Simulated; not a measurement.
# I4Tl2Ag2, PBE: a self-consistent calculation at fixed positions

Program: an electronic-structure code (development build), plane waves with its own PAW datasets. The cell is strained, with displaced atoms. It was generated, and needn't be a real material.

## Input

Lengths are in Å, energies in eV and positions fractional. Keys for the starting density, mixing and convergence are left out.

```yaml
crystal:
  lattice:
    - [-4.186947, 4.193513, 3.833491]
    - [4.194441, -4.207103, 3.856446]
    - [4.192587, 4.212743, -3.848287]
  atoms:
    - { symbol: I, position: [0.65179, 0.207738, 0.892296] }
    - { symbol: I, position: [0.181925, 0.294147, 0.435227] }
    - { symbol: I, position: [0.300662, 0.775569, 0.114191] }
    - { symbol: I, position: [0.823994, 0.679676, 0.501631] }
    - { symbol: Tl, position: [0.215216, 0.223302, 0.014039] }
    - { symbol: Tl, position: [0.756063, 0.744341, 0.96041] }
    - { symbol: Ag, position: [0.231524, 0.802675, 0.543198] }
    - { symbol: Ag, position: [0.769812, 0.228477, 0.485999] }
kpoints:
  mp_grid: { grid: [3, 3, 3], shift: [0.0, 0.0, 0.0] }
magnetization:
  spin_polarized: false
scf:
  occupations: { method: fermi_dirac }
  lower_state_search: "off"
hamiltonian:
  pseudopotentials: { kind: paw }
  xc: pbe
basis:
  ecutwfc: 420
```

## Result

- Free energy: -68123.7554 eV per cell, -8515.4694 eV per atom (its zero depends on the PAW datasets)
- Energy extrapolated to zero smearing: -68123.7554 eV per cell
- Valence electrons: 132
- k-points at the start of the run: 14
- Spin: not polarised

Electrons near each atom are the smooth valence density's integral over a sphere (radii in Å: I 1.40, Tl 1.40, Ag 1.40). The spheres may overlap, only waves up to 11 Å⁻¹ are summed, and the values aren't ionic charges.

| Atom | Electrons |
|---|---|
| I 1 | 15.08 |
| I 2 | 15.10 |
| I 3 | 15.06 |
| I 4 | 15.14 |
| Tl 5 | 11.18 |
| Tl 6 | 11.14 |
| Ag 7 | 18.01 |
| Ag 8 | 17.83 |

Long-wave Fourier components of the smooth valence density, as its integral over the cell times exp(-iG·r), in electrons:

| h k l | d, Å | Re | Im |
|---|---|---|---|
| 0 0 1 | 5.941 | -17.7 | -1.36 |
| 1 -1 0 | 5.933 | -18.3 | -7.99 |
| 0 1 -1 | 5.684 | 5.13 | -2.66 |
| 0 1 0 | 5.673 | 5.08 | -1.14 |
| 1 0 0 | 5.664 | 6.30 | -2.01 |
| 1 0 -1 | 5.662 | -3.87 | 1.77 |
| 1 -1 1 | 4.203 | 19.8 | -1.09 |
| 1 -1 -1 | 4.194 | 0.21 | 6.70 |
| 1 1 -1 | 3.845 | 2.53 | 0.63 |
| 0 1 -2 | 3.381 | -32.7 | 2.24 |
| 1 -2 1 | 3.380 | 50.2 | 1.73 |
| 1 -2 0 | 3.375 | -33.9 | 0.87 |
| 1 0 1 | 3.375 | -32.6 | -5.33 |
| 0 1 1 | 3.374 | 8.48 | 3.29 |

This state isn't known to be the ground state.
